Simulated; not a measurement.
# Ti2As2, r2SCAN: a self-consistent calculation at fixed positions

Program: an electronic-structure code (development build), plane waves with its own PAW datasets. The cell is a known structure type with other elements put in, at an estimated volume. It was generated, and needn't be a real material.

## Input

Lengths are in Å, energies in eV and positions fractional. Keys for the starting density, mixing and convergence are left out.

```yaml
crystal:
  lattice:
    - [2.67467171, 2.67467171, 0.0]
    - [-2.67467171, 2.67467171, 0.0]
    - [0.0, 0.0, 5.34934342]
  atoms:
    - { symbol: Ti, position: [0.0, 0.0, 0.0], spin: 1.0 }
    - { symbol: Ti, position: [0.5, 0.5, 0.5], spin: -1.0 }
    - { symbol: As, position: [0.0, 0.0, 0.5] }
    - { symbol: As, position: [0.5, 0.5, 0.0] }
kpoints:
  mp_grid: { grid: [5, 5, 4], shift: [0.0, 0.0, 0.0] }
magnetization:
  spin_polarized: true
scf:
  occupations: { method: fermi_dirac, width: 0.0257 }
hamiltonian:
  pseudopotentials: { kind: paw }
  xc: r2scan
basis:
  ecutwfc: 500
```

## Result

- Free energy: -14741.5190 eV per cell, -3685.3797 eV per atom (its zero depends on the PAW datasets)
- Energy extrapolated to zero smearing: -14741.5155 eV per cell
- Valence electrons: 54
- k-points at the start of the run: 18
- Spin: collinear
- Total spin moment of the cell: about -0.2 μB

Electrons near each atom are the smooth valence density's integral over a sphere (radii in Å: Ti 1.40, As 1.40). The spheres may overlap, only waves up to 11 Å⁻¹ are summed, and the values aren't ionic charges. The spin moments are the program's own, from other spheres that don't overlap.

| Atom | Electrons | Spin moment, μB |
|---|---|---|
| Ti 1 | 10.71 | -0.10 |
| Ti 2 | 10.71 | -0.10 |
| As 3 | 14.31 | 0.01 |
| As 4 | 14.31 | 0.01 |

Long-wave Fourier components of the smooth valence density, as the integral over the cell of the density times exp(-iG·r), in electrons:

| h k l | d, Å | Re | Im |
|---|---|---|---|
| 0 1 1 | 3.088 | -5.83 | 0.00 |
| 0 1 -1 | 3.088 | -5.83 | 0.00 |
| 1 0 1 | 3.088 | -5.83 | 0.00 |
| 1 0 -1 | 3.088 | -5.83 | 0.00 |
| 0 0 2 | 2.675 | 31.7 | 0.00 |
| 1 1 0 | 2.675 | 31.6 | 0.00 |
| 1 -1 0 | 2.675 | 31.6 | 0.00 |
| 0 2 0 | 1.891 | 22.4 | 0.00 |
| 1 1 2 | 1.891 | 22.4 | 0.00 |
| 1 1 -2 | 1.891 | 22.4 | 0.00 |
| 1 -1 2 | 1.891 | 22.4 | 0.00 |
| 1 -1 -2 | 1.891 | 22.4 | 0.00 |
| 2 0 0 | 1.891 | 22.4 | 0.00 |
| 0 1 3 | 1.613 | -4.08 | 0.00 |

This state isn't known to be the ground state.
